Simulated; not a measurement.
# Mg8Yb4, PBE: a self-consistent calculation at fixed positions

Program: an electronic-structure code (development build), plane waves with its own PAW datasets. The cell is strained, with displaced atoms. It was generated, and needn't be a real material.

## Input

Lengths are in Å, energies in eV and positions fractional. Keys for the starting density, mixing and convergence are left out.

```yaml
crystal:
  lattice:
    - [6.120789, 0.012039, 0.089534]
    - [-3.049968, 5.148158, -0.037583]
    - [0.145065, 0.01344, 9.890763]
  atoms:
    - { symbol: Mg, position: [0.846705, 0.69881, 0.236732] }
    - { symbol: Mg, position: [0.210483, 0.81267, 0.734411] }
    - { symbol: Mg, position: [0.35472, 0.157543, 0.240548] }
    - { symbol: Mg, position: [0.124388, 0.308044, 0.754744] }
    - { symbol: Mg, position: [0.854768, 0.15666, 0.228634] }
    - { symbol: Mg, position: [0.620065, 0.766497, 0.762443] }
    - { symbol: Yb, position: [0.367616, 0.657663, 0.063509] }
    - { symbol: Yb, position: [0.705516, 0.389624, 0.590776] }
    - { symbol: Yb, position: [0.261571, 0.570626, 0.442514] }
    - { symbol: Yb, position: [0.664576, 0.31182, 0.93583] }
    - { symbol: Mg, position: [0.045967, 0.922071, 0.990436] }
    - { symbol: Mg, position: [0.005832, 0.076987, 0.528119] }
kpoints:
  mp_grid: { grid: [4, 4, 2], shift: [0.0, 0.5, 0.5] }
magnetization:
  spin_polarized: false
scf:
  occupations: { method: fermi_dirac, width: 0.0324 }
  lower_state_search: "off"
hamiltonian:
  pseudopotentials: { kind: paw }
  xc: pbe
basis:
  ecutwfc: 420
```

## Result

- Free energy: -70569.2378 eV per cell, -5880.7698 eV per atom (its zero depends on the PAW datasets)
- Energy extrapolated to zero smearing: -70569.2161 eV per cell
- Valence electrons: 176
- k-points at the start of the run: 16
- Spin: not polarised

Electrons near each atom are the smooth valence density's integral over a sphere (radii in Å: Mg 1.40, Yb 1.40). The spheres may overlap, only waves up to 11 Å⁻¹ are summed, and the values aren't ionic charges.

| Atom | Electrons |
|---|---|
| Mg 1 | 8.96 |
| Mg 2 | 9.01 |
| Mg 3 | 8.91 |
| Mg 4 | 9.05 |
| Mg 5 | 8.94 |
| Mg 6 | 9.01 |
| Yb 7 | 22.00 |
| Yb 8 | 22.03 |
| Yb 9 | 22.05 |
| Yb 10 | 22.01 |
| Mg 11 | 9.00 |
| Mg 12 | 9.04 |

Long-wave Fourier components of the smooth valence density, as its integral over the cell times exp(-iG·r), in electrons:

| h k l | d, Å | Re | Im |
|---|---|---|---|
| 0 0 1 | 9.888 | 4.35 | 6.71 |
| 1 0 0 | 5.271 | -7.74 | -2.54 |
| 1 -1 0 | 5.253 | -12.3 | 4.25 |
| 0 1 0 | 5.154 | -30.3 | -3.85 |
| 0 0 2 | 4.944 | 18.0 | -11.4 |
| 1 0 1 | 4.703 | -30.5 | 2.63 |
| 1 -1 1 | 4.685 | 11.7 | -13.4 |
| 1 0 -1 | 4.601 | -1.26 | 6.81 |
| 1 -1 -1 | 4.594 | -16.0 | -0.93 |
| 0 1 1 | 4.575 | 23.0 | 3.53 |
| 0 1 -1 | 4.566 | 3.27 | 12.3 |
| 1 0 2 | 3.655 | -2.30 | -4.30 |
| 1 -1 2 | 3.643 | -16.7 | 1.09 |
| 0 1 2 | 3.573 | -18.3 | -1.15 |

This state isn't known to be the ground state.
